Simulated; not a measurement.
# BBr3, PBE: a self-consistent calculation at fixed positions

Program: an electronic-structure code (development build), plane waves with its own PAW datasets. The system is an isolated atom, molecule or cluster in a periodic box.

## Input

Lengths are in Å, energies in eV and positions fractional. Keys for the starting density, mixing and convergence are left out.

```yaml
crystal:
  lattice:
    - [12.039956, 0.0, 0.0]
    - [0.0, 11.236061, 0.0]
    - [0.0, 0.0, 12.494991]
  atoms:
    - { symbol: B, position: [0.520123517, 0.497190322, 0.491434736] }
    - { symbol: Br, position: [0.558960611, 0.408964096, 0.632240986] }
    - { symbol: Br, position: [0.381658009, 0.591035904, 0.482861724] }
    - { symbol: Br, position: [0.618341991, 0.4423121, 0.367759014] }
kpoints:
  mp_grid: { grid: [1, 1, 1], shift: [0.0, 0.0, 0.0] }
magnetization:
  spin_polarized: false
scf:
  occupations: { method: fermi_dirac }
  lower_state_search: "off"
hamiltonian:
  pseudopotentials: { kind: paw }
  xc: pbe
basis:
  ecutwfc: 420
```

## Result

- Free energy: -8506.9906 eV per cell, -2126.7477 eV per atom (its zero depends on the PAW datasets)
- Energy extrapolated to zero smearing: -8506.9906 eV per cell
- Valence electrons: 24
- k-points at the start of the run: 1
- Spin: not polarised

Electrons near each atom are the smooth valence density's integral over a sphere (radii in Å: B 1.15, Br 1.40). The spheres may overlap, only waves up to 11 Å⁻¹ are summed, and the values aren't ionic charges.

| Atom | Electrons |
|---|---|
| B 1 | 2.63 |
| Br 2 | 6.05 |
| Br 3 | 6.10 |
| Br 4 | 6.06 |

Long-wave Fourier components of the smooth valence density, as its integral over the cell times exp(-iG·r), in electrons:

| h k l | d, Å | Re | Im |
|---|---|---|---|
| 0 0 1 | 12.495 | -18.4 | -0.84 |
| 1 0 0 | 12.040 | -18.7 | 2.77 |
| 0 1 0 | 11.236 | -19.9 | -2.41 |
| 1 0 1 | 8.670 | 15.3 | -0.83 |
| 1 0 -1 | 8.670 | 13.2 | -0.30 |
| 0 1 1 | 8.355 | 16.5 | 1.65 |
| 0 1 -1 | 8.355 | 14.0 | -0.56 |
| 1 1 0 | 8.215 | 20.5 | -0.29 |
| 1 -1 0 | 8.215 | 10.6 | -4.93 |
| 1 1 1 | 6.864 | -18.1 | -0.56 |
| 1 1 -1 | 6.864 | -13.4 | 0.46 |
| 1 -1 1 | 6.864 | -7.76 | 1.82 |
| 1 -1 -1 | 6.864 | -8.22 | 1.20 |
| 0 0 2 | 6.247 | 6.80 | 1.41 |

This state isn't known to be the ground state.
